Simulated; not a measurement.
# Ru4Ho2, a composed functional: a self-consistent calculation at fixed positions

Program: an electronic-structure code (development build), plane waves with its own PAW datasets. The cell is a known structure type with other elements put in, at an estimated volume. It was generated, and needn't be a real material.

## Input

Lengths are in Å, energies in eV and positions fractional. Keys for the starting density, mixing and convergence are left out.

```yaml
crystal:
  lattice:
    - [0.0, 3.766107, 3.766107]
    - [3.766107, 0.0, 3.766107]
    - [3.766107, 3.766107, 0.0]
  atoms:
    - { symbol: Ru, position: [0.625, 0.625, 0.625] }
    - { symbol: Ru, position: [0.125, 0.625, 0.625] }
    - { symbol: Ru, position: [0.625, 0.625, 0.125] }
    - { symbol: Ru, position: [0.625, 0.125, 0.625] }
    - { symbol: Ho, position: [0.0, 0.0, 0.0] }
    - { symbol: Ho, position: [0.25, 0.25, 0.25] }
kpoints:
  mp_grid: { grid: [4, 4, 4], shift: [0.0, 0.0, 0.0] }
magnetization:
  spin_polarized: false
scf:
  occupations: { method: fermi_dirac }
  lower_state_search: "off"
hamiltonian:
  pseudopotentials: { kind: paw }
  xc: { exchange: pbe, correlation: pbe }
basis:
  ecutwfc: 420
```

## Result

- Free energy: -46149.8084 eV per cell, -7691.6347 eV per atom (its zero depends on the PAW datasets)
- Energy extrapolated to zero smearing: -46149.1209 eV per cell
- Valence electrons: 106
- k-points at the start of the run: 8
- Spin: not polarised

Electrons near each atom are the smooth valence density's integral over a sphere (radii in Å: Ru 1.40, Ho 1.40). The spheres may overlap, only waves up to 11 Å⁻¹ are summed, and the values aren't ionic charges.

| Atom | Electrons |
|---|---|
| Ru 1 | 15.25 |
| Ru 2 | 15.25 |
| Ru 3 | 15.25 |
| Ru 4 | 15.25 |
| Ho 5 | 19.06 |
| Ho 6 | 19.06 |

Long-wave Fourier components of the smooth valence density, as the integral over the cell of the density times exp(-iG·r), in electrons:

| h k l | d, Å | Re | Im |
|---|---|---|---|
| 0 0 1 | 4.349 | -0.95 | 0.95 |
| 0 1 0 | 4.349 | -0.95 | 0.95 |
| 1 0 0 | 4.349 | -0.95 | 0.95 |
| 1 1 1 | 4.349 | -0.95 | -0.95 |
| 0 1 -1 | 2.663 | 24.7 | 0.00 |
| 1 0 -1 | 2.663 | 24.7 | 0.00 |
| 1 1 2 | 2.663 | 24.7 | 0.00 |
| 1 2 1 | 2.663 | 24.7 | 0.00 |
| 1 -1 0 | 2.663 | 24.7 | 0.00 |
| 2 1 1 | 2.663 | 24.7 | 0.00 |
| 0 1 2 | 2.271 | 20.7 | 20.7 |
| 0 2 1 | 2.271 | 20.7 | 20.7 |
| 1 0 2 | 2.271 | 20.7 | 20.7 |
| 1 1 -1 | 2.271 | 20.7 | -20.7 |

This state isn't known to be the ground state. Spin polarisation was switched off, and a magnetic state may lie much lower.
